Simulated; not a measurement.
# Bi2Te2Cl2, a composed functional: a self-consistent calculation at fixed positions

Program: an electronic-structure code (development build), plane waves with its own PAW datasets. The cell is a known structure type with other elements put in, then strained and with its atoms displaced. It was generated, and needn't be a real material.

## Input

Lengths are in Å, energies in eV and positions fractional. Keys for the starting density, mixing and convergence are left out.

```yaml
crystal:
  lattice:
    - [7.163027, 0.079132, 0.058118]
    - [0.479664, 5.626906, 3.713867]
    - [-1.095255, -0.956976, 3.682344]
  atoms:
    - { symbol: Bi, position: [0.75133, 0.520893, 0.644065] }
    - { symbol: Bi, position: [0.236202, 0.47891, 0.395824] }
    - { symbol: Te, position: [0.084974, 0.256999, 0.920461] }
    - { symbol: Te, position: [0.918726, 0.736847, 0.085022] }
    - { symbol: Cl, position: [0.615289, 0.204994, 0.206084] }
    - { symbol: Cl, position: [0.368407, 0.791008, 0.764279] }
kpoints:
  mp_grid: { grid: [3, 3, 5], shift: [0.5, 0.0, 0.5] }
magnetization:
  spin_polarized: false
scf:
  occupations: { method: cold, width: 0.0376 }
  lower_state_search: "off"
hamiltonian:
  pseudopotentials: { kind: paw }
  xc:
    exchange: { pbe: { weight: 1.0, kappa: 1.242, mu: 0.1768 } }
    correlation: { pbe: { weight: 1.0, beta: 0.0409 } }
basis:
  ecutwfc: 420
```

## Result

- Free energy: -40770.5222 eV per cell, -6795.0870 eV per atom (its zero depends on the PAW datasets)
- Energy extrapolated to zero smearing: -40770.5222 eV per cell
- Valence electrons: 76
- k-points at the start of the run: 23
- Spin: not polarised

Electrons near each atom are the smooth valence density's integral over a sphere (radii in Å: Bi 1.40, Te 1.40, Cl 1.28). The spheres may overlap, only waves up to 11 Å⁻¹ are summed, and the values aren't ionic charges.

| Atom | Electrons |
|---|---|
| Bi 1 | 12.90 |
| Bi 2 | 12.99 |
| Te 3 | 14.34 |
| Te 4 | 14.39 |
| Cl 5 | 6.14 |
| Cl 6 | 6.15 |

Long-wave Fourier components of the smooth valence density, as the integral over the cell of the density times exp(-iG·r), in electrons:

| h k l | d, Å | Re | Im |
|---|---|---|---|
| 1 0 0 | 6.785 | 16.8 | -0.70 |
| 0 1 0 | 6.365 | -23.4 | -0.02 |
| 1 1 0 | 5.117 | -13.0 | 0.09 |
| 1 -1 0 | 4.279 | 3.58 | -0.58 |
| 0 1 1 | 3.694 | 13.1 | -2.25 |
| 1 0 -1 | 3.691 | 16.3 | 2.44 |
| 0 0 1 | 3.601 | 7.28 | 1.46 |
| 1 -1 -1 | 3.585 | 6.88 | -2.69 |
| 2 0 0 | 3.392 | -6.88 | -1.58 |
| 2 1 0 | 3.242 | -9.07 | 0.49 |
| 0 2 0 | 3.183 | -9.87 | -0.89 |
| 1 2 0 | 3.101 | -3.07 | 0.32 |
| 1 1 1 | 2.985 | 18.0 | -0.03 |
| 2 0 -1 | 2.973 | 18.9 | 2.46 |

This state isn't known to be the ground state.
